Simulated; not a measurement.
# Sn2Ni2Co2, PBE: a self-consistent calculation at fixed positions

Program: an electronic-structure code (development build), plane waves with its own PAW datasets. The cell matches entry 1524150 of the Crystallography Open Database, at 1.025 times its volume per atom.

## Input

Lengths are in Å, energies in eV and positions fractional. Keys for the starting density, mixing and convergence are left out.

```yaml
crystal:
  lattice:
    - [2.077116, 3.597666, 0.0]
    - [-2.077116, 3.597666, 0.0]
    - [0.0, 0.0, 5.251272]
  atoms:
    - { symbol: Sn, position: [0.3333, 0.3334, 0.25] }
    - { symbol: Sn, position: [0.6666, 0.6667, 0.75] }
    - { symbol: Ni, position: [0.3333, 0.3334, 0.75], spin: 2, spin_axis: [0.22361, 0.3873, 0.89443] }
    - { symbol: Ni, position: [0.6666, 0.6667, 0.25], spin: 2, spin_axis: [0.22361, 0.3873, -0.89443] }
    - { symbol: Co, position: [0.0, 0.0, 0.0], spin: 3, spin_axis: [0.22361, 0.3873, 0.89443] }
    - { symbol: Co, position: [0.0, 0.0, 0.5], spin: 3, spin_axis: [0.22361, 0.3873, -0.89443] }
kpoints:
  mp_grid: { grid: [5, 5, 4], shift: [0.0, 0.0, 0.5] }
magnetization:
  noncollinear: true
  spin_orbit: false
scf:
  occupations: { method: fermi_dirac }
hamiltonian:
  pseudopotentials: { kind: paw }
  xc: pbe
basis:
  ecutwfc: 420
```

## Result

- Free energy: -33980.0204 eV per cell, -5663.3367 eV per atom (its zero depends on the PAW datasets)
- Energy extrapolated to zero smearing: -33979.9399 eV per cell
- Valence electrons: 98
- k-points at the start of the run: 30
- Spin: spinor wavefunctions
- Total spin moment of the cell: about (0.6, 1.1, 0.0) μB

Electrons near each atom are the smooth valence density's integral over a sphere (radii in Å: Sn 1.40, Ni 1.38, Co 1.39). The spheres may overlap, only waves up to 11 Å⁻¹ are summed, and the values aren't ionic charges. The spin moments are the program's own, under a smooth weight round each atom that overlaps its neighbours', so an atom can show some of a neighbour's spin and they needn't add up to the total.

| Atom | Electrons | Spin moment (x, y, z), μB |
|---|---|---|
| Sn 1 | 12.75 | -0.01, -0.01, 0.00 |
| Sn 2 | 12.75 | -0.01, -0.01, 0.00 |
| Ni 3 | 18.13 | 0.02, 0.04, 0.00 |
| Ni 4 | 18.13 | 0.02, 0.04, 0.00 |
| Co 5 | 16.82 | 0.31, 0.54, 0.00 |
| Co 6 | 16.82 | 0.31, 0.54, 0.00 |

Long-wave Fourier components of the smooth valence density, as its integral over the cell times exp(-iG·r), in electrons:

| h k l | d, Å | Re | Im |
|---|---|---|---|
| 0 1 0 | 3.598 | 3.30 | 0.01 |
| 1 0 0 | 3.598 | 3.30 | -0.01 |
| 1 1 0 | 3.598 | 3.32 | 0.00 |
| 0 1 1 | 2.968 | 9.54 | 0.00 |
| 0 1 -1 | 2.968 | -9.54 | 0.00 |
| 1 0 1 | 2.968 | 9.54 | 0.00 |
| 1 0 -1 | 2.968 | -9.54 | 0.00 |
| 1 1 1 | 2.968 | -9.54 | 0.00 |
| 1 1 -1 | 2.968 | 9.54 | 0.00 |
| 0 0 2 | 2.626 | -16.5 | 0.00 |
| 0 1 2 | 2.121 | 36.7 | -0.01 |
| 0 1 -2 | 2.121 | 36.7 | -0.01 |
| 1 0 2 | 2.121 | 36.7 | 0.01 |
| 1 0 -2 | 2.121 | 36.7 | 0.01 |

This state isn't known to be the ground state.
